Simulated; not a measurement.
# NbO6LaBa2, PBE: a self-consistent calculation at fixed positions

Program: an electronic-structure code (development build), plane waves with its own PAW datasets. The cell is a known structure type with other elements put in, then strained and with its atoms displaced. It was generated, and needn't be a real material.

## Input

Lengths are in Å, energies in eV and positions fractional. Keys for the starting density, mixing and convergence are left out.

```yaml
crystal:
  lattice:
    - [0.019935, 5.80751, -0.036905]
    - [5.819879, 0.019935, -0.036779]
    - [2.946027, 2.939931, -4.250434]
  atoms:
    - { symbol: Nb, position: [0.496087, 0.498921, 0.997256] }
    - { symbol: O, position: [0.267257, 0.257433, 0.464122] }
    - { symbol: O, position: [0.733289, 0.72402, 0.54278] }
    - { symbol: La, position: [0.993539, 0.003535, 0.006888] }
    - { symbol: O, position: [0.293731, 0.237389, 0.003249] }
    - { symbol: O, position: [0.245181, 0.705674, 0.99996] }
    - { symbol: O, position: [0.705805, 0.773232, 0.980471] }
    - { symbol: O, position: [0.751528, 0.305247, 0.008206] }
    - { symbol: Ba, position: [0.74661, 0.237746, 0.523649] }
    - { symbol: Ba, position: [0.222325, 0.733816, 0.534584] }
kpoints:
  mp_grid: { grid: [4, 4, 4], shift: [0.0, 0.0, 0.5] }
magnetization:
  spin_polarized: false
scf:
  occupations: { method: fermi_dirac }
  lower_state_search: "off"
hamiltonian:
  pseudopotentials: { kind: paw }
  xc: pbe
basis:
  ecutwfc: 420
```

## Result

- Free energy: -26119.3332 eV per cell, -2611.9333 eV per atom (its zero depends on the PAW datasets)
- Energy extrapolated to zero smearing: -26119.3332 eV per cell
- Valence electrons: 80
- k-points at the start of the run: 32
- Spin: not polarised

Electrons near each atom are the smooth valence density's integral over a sphere (radii in Å: Nb 1.40, O 0.95, La 1.40, Ba 1.40). The spheres may overlap, only waves up to 11 Å⁻¹ are summed, and the values aren't ionic charges.

| Atom | Electrons |
|---|---|
| Nb 1 | 12.83 |
| O 2 | 5.76 |
| O 3 | 5.80 |
| La 4 | 8.72 |
| O 5 | 5.82 |
| O 6 | 5.82 |
| O 7 | 5.79 |
| O 8 | 5.84 |
| Ba 9 | 7.42 |
| Ba 10 | 7.42 |

Long-wave Fourier components of the smooth valence density, as its integral over the cell times exp(-iG·r), in electrons:

| h k l | d, Å | Re | Im |
|---|---|---|---|
| 0 1 1 | 4.817 | -7.45 | -0.45 |
| 1 0 1 | 4.810 | -7.70 | -0.52 |
| 0 1 0 | 4.761 | -5.84 | -0.23 |
| 1 0 0 | 4.754 | -5.40 | 0.15 |
| 0 0 1 | 4.213 | 15.3 | 2.40 |
| 1 1 1 | 4.125 | 14.4 | -0.10 |
| 1 -1 0 | 4.097 | 14.4 | -0.28 |
| 1 1 2 | 2.974 | 8.34 | -2.41 |
| 1 -1 1 | 2.937 | 7.64 | 0.42 |
| 1 -1 -1 | 2.937 | 8.24 | 1.27 |
| 1 1 0 | 2.921 | 7.69 | 1.06 |
| 0 2 1 | 2.910 | 9.86 | 1.49 |
| 2 0 1 | 2.904 | 9.55 | 0.09 |
| 0 1 2 | 2.542 | -2.28 | -0.38 |

This state isn't known to be the ground state.
